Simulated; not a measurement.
# Sn4Ti4V4, a composed functional: a self-consistent calculation at fixed positions

Program: an electronic-structure code (development build), plane waves with its own PAW datasets. The cell is a known structure type with other elements put in, then strained and with its atoms displaced. It was generated, and needn't be a real material.

## Input

Lengths are in Å, energies in eV and positions fractional. Keys for the starting density, mixing and convergence are left out.

```yaml
crystal:
  lattice:
    - [-5.070202, 0.040273, 0.002429]
    - [2.530863, 0.010233, 8.834797]
    - [2.498986, 4.499491, 0.014397]
  atoms:
    - { symbol: Sn, position: [0.56681, 0.075298, 0.245909] }
    - { symbol: Sn, position: [0.673679, 0.40054, 0.228099] }
    - { symbol: Sn, position: [0.428533, 0.906494, 0.721409] }
    - { symbol: Sn, position: [0.295504, 0.583086, 0.77701] }
    - { symbol: Ti, position: [0.044671, 0.010448, 0.236512] }
    - { symbol: Ti, position: [0.229169, 0.477513, 0.231217] }
    - { symbol: Ti, position: [0.985809, 0.017675, 0.740134] }
    - { symbol: Ti, position: [0.784167, 0.505057, 0.760825] }
    - { symbol: V, position: [0.291724, 0.258291, 0.577792] }
    - { symbol: V, position: [0.968305, 0.248273, 0.905313] }
    - { symbol: V, position: [0.654741, 0.747272, 0.385765] }
    - { symbol: V, position: [0.038629, 0.741251, 0.078537] }
kpoints:
  mp_grid: { grid: [4, 2, 4], shift: [0.0, 0.0, 0.5] }
magnetization:
  spin_polarized: false
scf:
  occupations: { method: fermi_dirac }
  lower_state_search: "off"
hamiltonian:
  pseudopotentials: { kind: paw }
  xc:
    exchange: { pbe: { weight: 1.0, kappa: 0.96, mu: 0.1715 } }
    correlation: pbesol
basis:
  ecutwfc: 420
```

## Result

- Free energy: -45538.0339 eV per cell, -3794.8362 eV per atom (its zero depends on the PAW datasets)
- Energy extrapolated to zero smearing: -45537.7863 eV per cell
- Valence electrons: 156
- k-points at the start of the run: 16
- Spin: not polarised

Electrons near each atom are the smooth valence density's integral over a sphere (radii in Å: Sn 1.40, Ti 1.40, V 1.40). The spheres may overlap, only waves up to 11 Å⁻¹ are summed, and the values aren't ionic charges.

| Atom | Electrons |
|---|---|
| Sn 1 | 12.64 |
| Sn 2 | 12.57 |
| Sn 3 | 12.52 |
| Sn 4 | 12.61 |
| Ti 5 | 11.50 |
| Ti 6 | 11.61 |
| Ti 7 | 11.52 |
| Ti 8 | 11.52 |
| V 9 | 12.17 |
| V 10 | 12.30 |
| V 11 | 12.01 |
| V 12 | 12.10 |

Long-wave Fourier components of the smooth valence density, as its integral over the cell times exp(-iG·r), in electrons:

| h k l | d, Å | Re | Im |
|---|---|---|---|
| 0 1 0 | 8.836 | -0.79 | -3.06 |
| 0 0 1 | 4.519 | 4.42 | -1.25 |
| 0 2 0 | 4.418 | 14.4 | 0.13 |
| 1 0 0 | 4.321 | 6.31 | -4.85 |
| 1 -1 0 | 4.313 | 5.60 | 4.56 |
| 1 -1 -1 | 4.265 | -5.29 | 0.56 |
| 1 0 -1 | 4.260 | 10.5 | -5.12 |
| 0 1 1 | 4.035 | -5.67 | -0.60 |
| 0 1 -1 | 4.012 | -4.63 | 1.76 |
| 1 1 0 | 3.559 | 3.60 | -4.10 |
| 1 -2 0 | 3.545 | 2.57 | 5.71 |
| 1 -2 -1 | 3.525 | 7.53 | -2.55 |
| 1 1 -1 | 3.517 | -3.22 | 2.96 |
| 0 2 1 | 3.170 | 4.59 | -2.18 |

This state isn't known to be the ground state.
